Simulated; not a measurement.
# MoK3F6, a composed functional: a self-consistent calculation at fixed positions

Program: an electronic-structure code (development build), plane waves with its own PAW datasets. The cell is a known structure type with other elements put in, then strained and with its atoms displaced. It was generated, and needn't be a real material.

## Input

Lengths are in Å, energies in eV and positions fractional. Keys for the starting density, mixing and convergence are left out.

```yaml
crystal:
  lattice:
    - [0.009066, 4.502787, 4.480093]
    - [4.416952, 0.048907, 4.440252]
    - [4.441512, 4.487506, 0.024347]
  atoms:
    - { symbol: Mo, position: [0.041299, 0.005269, 0.963618] }
    - { symbol: K, position: [0.507629, 0.478752, 0.520933] }
    - { symbol: K, position: [0.29114, 0.265477, 0.175177] }
    - { symbol: K, position: [0.751355, 0.772919, 0.735178] }
    - { symbol: F, position: [0.773659, 0.232055, 0.222575] }
    - { symbol: F, position: [0.200803, 0.771259, 0.276097] }
    - { symbol: F, position: [0.161304, 0.808202, 0.80727] }
    - { symbol: F, position: [0.752802, 0.179449, 0.868024] }
    - { symbol: F, position: [0.20144, 0.249542, 0.773635] }
    - { symbol: F, position: [0.786408, 0.707052, 0.21129] }
kpoints:
  mp_grid: { grid: [4, 4, 4], shift: [0.5, 0.0, 0.5] }
magnetization:
  spin_polarized: false
scf:
  occupations: { method: fermi_dirac }
  lower_state_search: "off"
hamiltonian:
  pseudopotentials: { kind: paw }
  xc: { exchange: r2scan, correlation: pbe }
basis:
  ecutwfc: 500
```

## Result

- Free energy: -14457.9032 eV per cell, -1445.7903 eV per atom (its zero depends on the PAW datasets)
- Energy extrapolated to zero smearing: -14457.7578 eV per cell
- Valence electrons: 83
- k-points at the start of the run: 32
- Spin: not polarised

Electrons near each atom are the smooth valence density's integral over a sphere (radii in Å: Mo 1.40, K 1.40, F 0.96). The spheres may overlap, only waves up to 11 Å⁻¹ are summed, and the values aren't ionic charges.

| Atom | Electrons |
|---|---|
| Mo 1 | 14.48 |
| K 2 | 7.98 |
| K 3 | 7.81 |
| K 4 | 7.79 |
| F 5 | 6.76 |
| F 6 | 6.74 |
| F 7 | 7.05 |
| F 8 | 6.87 |
| F 9 | 6.88 |
| F 10 | 6.74 |

Long-wave Fourier components of the smooth valence density, as its integral over the cell times exp(-iG·r), in electrons:

| h k l | d, Å | Re | Im |
|---|---|---|---|
| 1 1 1 | 5.167 | 5.90 | -1.10 |
| 1 0 0 | 5.153 | 11.8 | -0.66 |
| 0 0 1 | 5.130 | 15.5 | 1.92 |
| 0 1 0 | 5.092 | 9.20 | -1.37 |
| 1 0 1 | 4.470 | 18.2 | 2.50 |
| 1 1 0 | 4.448 | 15.9 | 3.46 |
| 0 1 1 | 4.425 | 17.5 | 0.83 |
| 2 1 1 | 3.176 | 12.8 | -4.97 |
| 1 1 2 | 3.157 | 14.8 | 13.4 |
| 1 0 -1 | 3.142 | 11.7 | -3.54 |
| 1 -1 0 | 3.133 | 14.6 | -6.92 |
| 1 2 1 | 3.131 | 14.2 | -3.77 |
| 0 1 -1 | 3.130 | 14.4 | -11.6 |
| 2 1 2 | 2.707 | -0.90 | 3.35 |

This state isn't known to be the ground state.
